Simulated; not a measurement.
# Ag2Al2S4, r2SCAN: a self-consistent calculation at fixed positions

Program: an electronic-structure code (development build), plane waves with its own PAW datasets. The cell is a known structure type with other elements put in, at an estimated volume, with no exact symmetry. It was generated, and needn't be a real material.

## Input

Lengths are in Å, energies in eV and positions fractional. Keys for the starting density, mixing and convergence are left out.

```yaml
crystal:
  lattice:
    - [0.01706889, 5.5511458, 7.03e-05]
    - [5.55351578, 0.01706889, 0.07572995]
    - [2.71707553, 2.78404458, -4.90258425]
  atoms:
    - { symbol: Ag, position: [0.99608, 0.018485, 0.992851] }
    - { symbol: Ag, position: [0.743712, 0.263922, 0.50175] }
    - { symbol: Al, position: [0.497496, 0.483805, 0.000844] }
    - { symbol: Al, position: [0.244546, 0.752406, 0.492041] }
    - { symbol: S, position: [0.379548, 0.408082, 0.755897] }
    - { symbol: S, position: [0.558383, 0.12903, 0.259255] }
    - { symbol: S, position: [0.897476, 0.820348, 0.724784] }
    - { symbol: S, position: [0.191917, 0.612756, 0.252768] }
kpoints:
  mp_grid: { grid: [4, 4, 4], shift: [0.5, 0.5, 0.0] }
magnetization:
  spin_polarized: false
scf:
  occupations: { method: gaussian, width: 0.1381 }
  lower_state_search: "off"
hamiltonian:
  pseudopotentials: { kind: paw }
  xc: r2scan
basis:
  ecutwfc: 500
```

## Result

- Free energy: -19917.7356 eV per cell, -2489.7169 eV per atom (its zero depends on the PAW datasets)
- Energy extrapolated to zero smearing: -19917.7356 eV per cell
- Valence electrons: 68
- k-points at the start of the run: 32
- Spin: not polarised

Electrons near each atom are the smooth valence density's integral over a sphere (radii in Å: Ag 1.40, Al 1.40, S 1.32). The spheres may overlap, only waves up to 11 Å⁻¹ are summed, and the values aren't ionic charges.

| Atom | Electrons |
|---|---|
| Ag 1 | 18.08 |
| Ag 2 | 18.17 |
| Al 3 | 3.02 |
| Al 4 | 3.14 |
| S 5 | 5.72 |
| S 6 | 5.70 |
| S 7 | 5.67 |
| S 8 | 5.70 |

Long-wave Fourier components of the smooth valence density, as the integral over the cell of the density times exp(-iG·r), in electrons:

| h k l | d, Å | Re | Im |
|---|---|---|---|
| 0 0 1 | 4.939 | -0.89 | 0.77 |
| 0 1 0 | 4.898 | 10.9 | -15.2 |
| 1 0 1 | 4.840 | 12.2 | -11.1 |
| 1 0 0 | 4.839 | 11.7 | 11.9 |
| 0 1 1 | 4.784 | 13.7 | 11.0 |
| 1 1 1 | 3.938 | -0.05 | -0.17 |
| 1 -1 0 | 3.913 | 0.29 | -0.89 |
| 1 1 0 | 3.108 | 26.9 | 9.19 |
| 1 -1 1 | 3.097 | 27.5 | 14.5 |
| 1 1 2 | 3.050 | 26.8 | -11.0 |
| 1 -1 -1 | 3.039 | 25.3 | -6.67 |
| 0 1 -1 | 2.867 | 13.4 | 10.3 |
| 1 0 2 | 2.832 | 13.5 | 13.9 |
| 1 0 -1 | 2.832 | 13.3 | -14.0 |

This state isn't known to be the ground state.
